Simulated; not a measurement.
# Sm2Sb2, PBE: a self-consistent calculation at fixed positions

Program: an electronic-structure code (development build), plane waves with its own PAW datasets. The cell matches entry 9008720 of the Crystallography Open Database, at 1.018 times its volume per atom.

## Input

Lengths are in Å, energies in eV and positions fractional. Keys for the starting density, mixing and convergence are left out.

```yaml
crystal:
  lattice:
    - [3.15434651, 3.15434651, 6.30869302]
    - [-3.15434651, 3.15434651, 0.0]
    - [3.15434651, 3.15434651, 0.0]
  atoms:
    - { symbol: Sm, position: [0.0, 0.0, 0.0] }
    - { symbol: Sm, position: [0.5, 0.5, 0.0] }
    - { symbol: Sb, position: [0.0, 0.5, 0.5] }
    - { symbol: Sb, position: [0.5, 0.0, 0.5] }
kpoints:
  mp_grid: { grid: [3, 4, 5], shift: [0.0, 0.0, 0.5] }
magnetization:
  spin_polarized: true
scf:
  occupations: { method: fermi_dirac }
hamiltonian:
  pseudopotentials: { kind: paw }
  xc: pbe
basis:
  ecutwfc: 420
```

## Result

- Free energy: -29462.0298 eV per cell, -7365.5075 eV per atom (its zero depends on the PAW datasets)
- Energy extrapolated to zero smearing: -29461.7832 eV per cell
- Valence electrons: 62
- k-points at the start of the run: 31 (the crystal's symmetry wasn't imposed)
- Spin: collinear
- Total spin moment of the cell: about 0.0 μB

Electrons near each atom are the smooth valence density's integral over a sphere (radii in Å: Sm 1.40, Sb 1.40). The spheres may overlap, only waves up to 11 Å⁻¹ are summed, and the values aren't ionic charges. The spin moments are the program's own, from other spheres that don't overlap.

| Atom | Electrons | Spin moment, μB |
|---|---|---|
| Sm 1 | 13.71 | -5.48 |
| Sm 2 | 13.71 | 5.48 |
| Sb 3 | 13.26 | 0.03 |
| Sb 4 | 13.26 | -0.03 |

Long-wave Fourier components of the smooth valence density, as its integral over the cell times exp(-iG·r), in electrons:

| h k l | d, Å | Re | Im |
|---|---|---|---|
| 0 0 1 | 3.642 | -0.19 | 0.00 |
| 1 1 0 | 3.642 | -0.21 | 0.00 |
| 1 -1 0 | 3.642 | -0.21 | 0.00 |
| 2 0 1 | 3.642 | -0.19 | 0.00 |
| 1 1 1 | 3.154 | 36.7 | 0.00 |
| 1 -1 1 | 3.154 | 36.7 | 0.00 |
| 2 0 0 | 3.154 | 36.7 | 0.00 |
| 0 2 0 | 2.231 | 25.5 | 0.00 |
| 1 1 -1 | 2.231 | 25.5 | 0.00 |
| 1 -1 -1 | 2.231 | 25.5 | 0.00 |
| 2 0 2 | 2.231 | 25.5 | 0.00 |
| 3 1 1 | 2.231 | 25.5 | 0.00 |
| 3 -1 1 | 2.231 | 25.5 | 0.00 |
| 0 2 1 | 1.902 | -1.42 | 0.00 |

This state isn't known to be the ground state. An open f shell has many self-consistent states, and a run often ends in a higher one.
